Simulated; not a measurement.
# H3InK, a composed functional with spin-orbit coupling: a self-consistent calculation at fixed positions

Program: an electronic-structure code (development build), plane waves with its own PAW datasets. The cell is a known structure type with other elements put in, then strained and with its atoms displaced. It was generated, and needn't be a real material.

## Input

Lengths are in Å, energies in eV and positions fractional. Keys for the starting density, mixing and convergence are left out.

```yaml
crystal:
  lattice:
    - [4.22671, -0.009414, 0.009732]
    - [-0.009414, 4.259027, 0.010272]
    - [0.009732, 0.010272, 4.24788]
  atoms:
    - { symbol: H, position: [0.969445, 0.495154, 0.467283] }
    - { symbol: H, position: [0.491712, 0.97595, 0.50806] }
    - { symbol: H, position: [0.492129, 0.486497, 0.98716] }
    - { symbol: In, position: [0.501782, 0.512625, 0.521436] }
    - { symbol: K, position: [0.01248, 0.035081, 0.009776] }
kpoints:
  mp_grid: { grid: [3, 3, 3], shift: [0, 0, 0] }
magnetization:
  noncollinear: true
  spin_orbit: true
scf:
  occupations: { method: fermi_dirac, width: 0.016 }
hamiltonian:
  pseudopotentials: { kind: paw_fr }
  xc: { exchange: pbe, correlation: pbe, exx: { coeff: 0.081 } }
basis:
  ecutwfc: 420
```

## Result

The hybrid ran on the mesh above. Its free energy and density were then corrected to a 4×4×4 mesh, by adding the change that a PBE run showed between the two meshes.

- Free energy: -7184.8564 eV per cell, -1436.9713 eV per atom (its zero depends on the PAW datasets)
- Valence electrons: 25
- k-points at the start of the run: 14
- Spin: spinor wavefunctions, with every site's spin moment under 0.01 μB

Electrons near each atom are the smooth valence density's integral over a sphere (radii in Å: H 0.66, In 1.40, K 1.40). The spheres may overlap, only waves up to 11 Å⁻¹ are summed, and the values aren't ionic charges.

| Atom | Electrons |
|---|---|
| H 1 | 0.63 |
| H 2 | 0.62 |
| H 3 | 0.63 |
| In 4 | 11.51 |
| K 5 | 7.82 |

Long-wave Fourier components of the smooth valence density, as its integral over the cell times exp(-iG·r), in electrons:

| h k l | d, Å | Re | Im |
|---|---|---|---|
| 0 1 0 | 4.259 | -4.26 | -0.65 |
| 0 0 1 | 4.248 | -4.02 | 0.81 |
| 1 0 0 | 4.227 | -4.14 | -0.34 |
| 0 1 1 | 3.015 | 11.5 | -3.04 |
| 1 -1 0 | 3.007 | 11.8 | 1.16 |
| 1 0 1 | 3.003 | 11.8 | -2.19 |
| 0 1 -1 | 3.000 | 11.8 | -0.67 |
| 1 1 0 | 2.993 | 11.6 | -2.37 |
| 1 0 -1 | 2.989 | 11.7 | 0.96 |
| 1 1 1 | 2.455 | -0.45 | 0.44 |
| 1 -1 -1 | 2.454 | -0.21 | -0.56 |
| 1 -1 1 | 2.454 | -0.31 | 0.90 |
| 1 1 -1 | 2.439 | -0.39 | -1.02 |
| 0 2 0 | 2.130 | 9.59 | -1.93 |

This state isn't known to be the ground state.
